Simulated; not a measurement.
# Se2Er, a composed functional: a self-consistent calculation at fixed positions

Program: an electronic-structure code (development build), plane waves with its own PAW datasets. The cell is a known structure type with other elements put in, at an estimated volume. It was generated, and needn't be a real material.

## Input

Lengths are in Å, energies in eV and positions fractional. Keys for the starting density, mixing and convergence are left out.

```yaml
crystal:
  lattice:
    - [2.39628804, 4.15049182, 0.0]
    - [-2.39628804, 4.15049182, 0.0]
    - [0.0, 0.0, 3.44385185]
  atoms:
    - { symbol: Se, position: [0.3333, 0.3334, 0.5] }
    - { symbol: Se, position: [0.6666, 0.6667, 0.5] }
    - { symbol: Er, position: [0.0, 0.0, 0.0] }
kpoints:
  mp_grid: { grid: [4, 4, 5], shift: [0.0, 0.0, 0.0] }
magnetization:
  spin_polarized: false
scf:
  occupations: { method: gaussian, width: 0.038 }
  lower_state_search: "off"
hamiltonian:
  pseudopotentials: { kind: paw }
  xc: { exchange: { rpbe: 0.28, rpw86: 0.72 }, correlation: vwn5 }
basis:
  ecutwfc: 420
```

## Result

- Free energy: -23286.5928 eV per cell, -7762.1976 eV per atom (its zero depends on the PAW datasets)
- Energy extrapolated to zero smearing: -23286.5830 eV per cell
- Valence electrons: 54
- k-points at the start of the run: 21
- Spin: not polarised

Electrons near each atom are the smooth valence density's integral over a sphere (radii in Å: Se 1.40, Er 1.40). The spheres may overlap, only waves up to 11 Å⁻¹ are summed, and the values aren't ionic charges.

| Atom | Electrons |
|---|---|
| Se 1 | 15.05 |
| Se 2 | 15.05 |
| Er 3 | 19.96 |

Long-wave Fourier components of the smooth valence density, as its integral over the cell times exp(-iG·r), in electrons:

| h k l | d, Å | Re | Im |
|---|---|---|---|
| 0 1 0 | 4.151 | 4.26 | 0.00 |
| 1 0 0 | 4.151 | 4.26 | 0.00 |
| 1 1 0 | 4.151 | 4.27 | 0.00 |
| 0 0 1 | 3.444 | -7.87 | 0.00 |
| 0 1 1 | 2.650 | 23.4 | 0.00 |
| 0 1 -1 | 2.650 | 23.4 | 0.00 |
| 1 0 1 | 2.650 | 23.4 | 0.00 |
| 1 0 -1 | 2.650 | 23.4 | 0.00 |
| 1 1 1 | 2.650 | 23.4 | 0.00 |
| 1 1 -1 | 2.650 | 23.4 | 0.00 |
| 1 -1 0 | 2.396 | 30.9 | 0.01 |
| 1 2 0 | 2.396 | 30.9 | -0.01 |
| 2 1 0 | 2.396 | 30.9 | 0.01 |
| 0 2 0 | 2.075 | 2.53 | 0.01 |

This state isn't known to be the ground state.
